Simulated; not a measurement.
# Gd2O2Cl2, a composed functional: a self-consistent calculation at fixed positions

Program: an electronic-structure code (development build), plane waves with its own PAW datasets. The cell is a known structure type with other elements put in, at an estimated volume. It was generated, and needn't be a real material.

## Input

Lengths are in Å, energies in eV and positions fractional. Keys for the starting density, mixing and convergence are left out.

```yaml
crystal:
  lattice:
    - [3.977046, 0.0, 0.0]
    - [0.0, 3.977046, 0.0]
    - [0.0, 0.0, 6.74453]
  atoms:
    - { symbol: Gd, position: [0.0, 0.5, 0.17], spin: 7.0 }
    - { symbol: Gd, position: [0.5, 0.0, 0.83], spin: 7.0 }
    - { symbol: O, position: [0.0, 0.0, 0.0], spin: 0.0 }
    - { symbol: O, position: [0.5, 0.5, 0.0], spin: 0.0 }
    - { symbol: Cl, position: [0.0, 0.5, 0.63], spin: 0.0 }
    - { symbol: Cl, position: [0.5, 0.0, 0.37], spin: 0.0 }
kpoints:
  mp_grid: { grid: [3, 3, 2], shift: [0, 0, 0] }
magnetization:
  spin_polarized: true
scf:
  occupations: { method: fermi_dirac }
  lower_state_search: full
hamiltonian:
  pseudopotentials: { kind: paw }
  xc:
    exchange: hjs_pbesol
    correlation: pbesol
    exx: { coeff: 0.194, omega: 0.195 }
basis:
  ecutwfc: 420
```

## Result

The hybrid ran on the mesh above. Its free energy and density were then corrected to a 5×5×3 mesh, by adding the change that a PBEsol run showed between the two meshes.

- Free energy: -21772.3826 eV per cell, -3628.7304 eV per atom (its zero depends on the PAW datasets)
- Valence electrons: 62
- Spin: collinear
- Total spin moment of the cell: about 0.0 μB

Electrons near each atom are the smooth valence density's integral over a sphere (radii in Å: Gd 1.40, O 0.95, Cl 1.28). The spheres may overlap, only waves up to 11 Å⁻¹ are summed, and the values aren't ionic charges. The spin moments are the program's own, from other spheres that don't overlap.

| Atom | Electrons | Spin moment, μB |
|---|---|---|
| Gd 1 | 15.69 | 6.86 |
| Gd 2 | 15.69 | -6.86 |
| O 3 | 5.75 | 0.00 |
| O 4 | 5.75 | 0.00 |
| Cl 5 | 6.25 | 0.00 |
| Cl 6 | 6.25 | 0.00 |

Long-wave Fourier components of the smooth valence density, as its integral over the cell times exp(-iG·r), in electrons:

| h k l | d, Å | Re | Im |
|---|---|---|---|
| 0 0 1 | 6.745 | 18.2 | 0.00 |
| 0 1 1 | 3.426 | 0.00 | 14.1 |
| 0 1 -1 | 3.426 | 0.00 | -14.1 |
| 1 0 1 | 3.426 | 0.00 | -14.1 |
| 1 0 -1 | 3.426 | 0.00 | 14.1 |
| 0 0 2 | 3.372 | -2.84 | 0.00 |
| 1 1 0 | 2.812 | -17.3 | 0.00 |
| 1 -1 0 | 2.812 | -17.3 | 0.00 |
| 1 1 1 | 2.596 | 3.28 | 0.00 |
| 1 1 -1 | 2.596 | 3.28 | 0.00 |
| 1 -1 1 | 2.596 | 3.28 | 0.00 |
| 1 -1 -1 | 2.596 | 3.28 | 0.00 |
| 0 1 2 | 2.572 | 0.00 | 20.7 |
| 0 1 -2 | 2.572 | 0.00 | -20.7 |

This state isn't known to be the ground state.
